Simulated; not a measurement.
# Rh3PrB2, PBE: a self-consistent calculation at fixed positions

Program: an electronic-structure code (development build), plane waves with its own PAW datasets. The cell matches entry 1510809 of the Crystallography Open Database, at 0.986 times its volume per atom.

## Input

Lengths are in Å, energies in eV and positions fractional. Keys for the starting density, mixing and convergence are left out.

```yaml
crystal:
  lattice:
    - [5.43561263, 0.0, 0.0]
    - [-2.71780632, 4.70737391, 0.0]
    - [0.0, 0.0, 3.09056532]
  atoms:
    - { symbol: Rh, position: [0.5, 0.0, 0.5] }
    - { symbol: Rh, position: [0.5, 0.5, 0.5] }
    - { symbol: Rh, position: [0.0, 0.5, 0.5] }
    - { symbol: Pr, position: [0.0, 0.0, 0.0] }
    - { symbol: B, position: [0.3333, 0.6667, 0.0] }
    - { symbol: B, position: [0.6666, 0.3333, 0.0] }
kpoints:
  mp_grid: { grid: [4, 4, 6], shift: [0.0, 0.0, 0.0] }
magnetization:
  spin_polarized: true
scf:
  occupations: { method: fermi_dirac, width: 0.0155 }
hamiltonian:
  pseudopotentials: { kind: paw }
  xc: pbe
basis:
  ecutwfc: 420
```

## Result

- Free energy: -26459.0999 eV per cell, -4409.8500 eV per atom (its zero depends on the PAW datasets)
- Energy extrapolated to zero smearing: -26459.0971 eV per cell
- Valence electrons: 70
- k-points at the start of the run: 52 (the crystal's symmetry wasn't imposed)
- Spin: collinear
- Total spin moment of the cell: about 1.8 μB

Electrons near each atom are the smooth valence density's integral over a sphere (radii in Å: Rh 1.40, Pr 1.40, B 1.15). The spheres may overlap, only waves up to 11 Å⁻¹ are summed, and the values aren't ionic charges. The spin moments are the program's own, from other spheres that don't overlap.

| Atom | Electrons | Spin moment, μB |
|---|---|---|
| Rh 1 | 16.66 | -0.06 |
| Rh 2 | 16.66 | -0.07 |
| Rh 3 | 16.66 | -0.07 |
| Pr 4 | 10.57 | 1.93 |
| B 5 | 3.03 | -0.02 |
| B 6 | 3.03 | -0.02 |

Long-wave Fourier components of the smooth valence density, as the integral over the cell of the density times exp(-iG·r), in electrons:

| h k l | d, Å | Re | Im |
|---|---|---|---|
| 1 -1 0 | 4.707 | -7.16 | 0.00 |
| 1 0 0 | 4.707 | -7.16 | 0.00 |
| 0 1 0 | 4.707 | -7.16 | 0.00 |
| 0 0 1 | 3.091 | -24.1 | 0.00 |
| 2 -1 0 | 2.718 | -2.88 | 0.00 |
| 1 -2 0 | 2.718 | -2.88 | 0.00 |
| 1 1 0 | 2.718 | -2.88 | 0.00 |
| 1 -1 1 | 2.583 | 12.6 | 0.00 |
| 1 -1 -1 | 2.583 | 12.6 | 0.00 |
| 1 0 1 | 2.583 | 12.6 | 0.00 |
| 1 0 -1 | 2.583 | 12.6 | 0.00 |
| 0 1 1 | 2.583 | 12.6 | 0.00 |
| 0 1 -1 | 2.583 | 12.6 | 0.00 |
| 2 -2 0 | 2.354 | 27.8 | 0.00 |

This state isn't known to be the ground state. An open f shell has many self-consistent states, and a run often ends in a higher one.
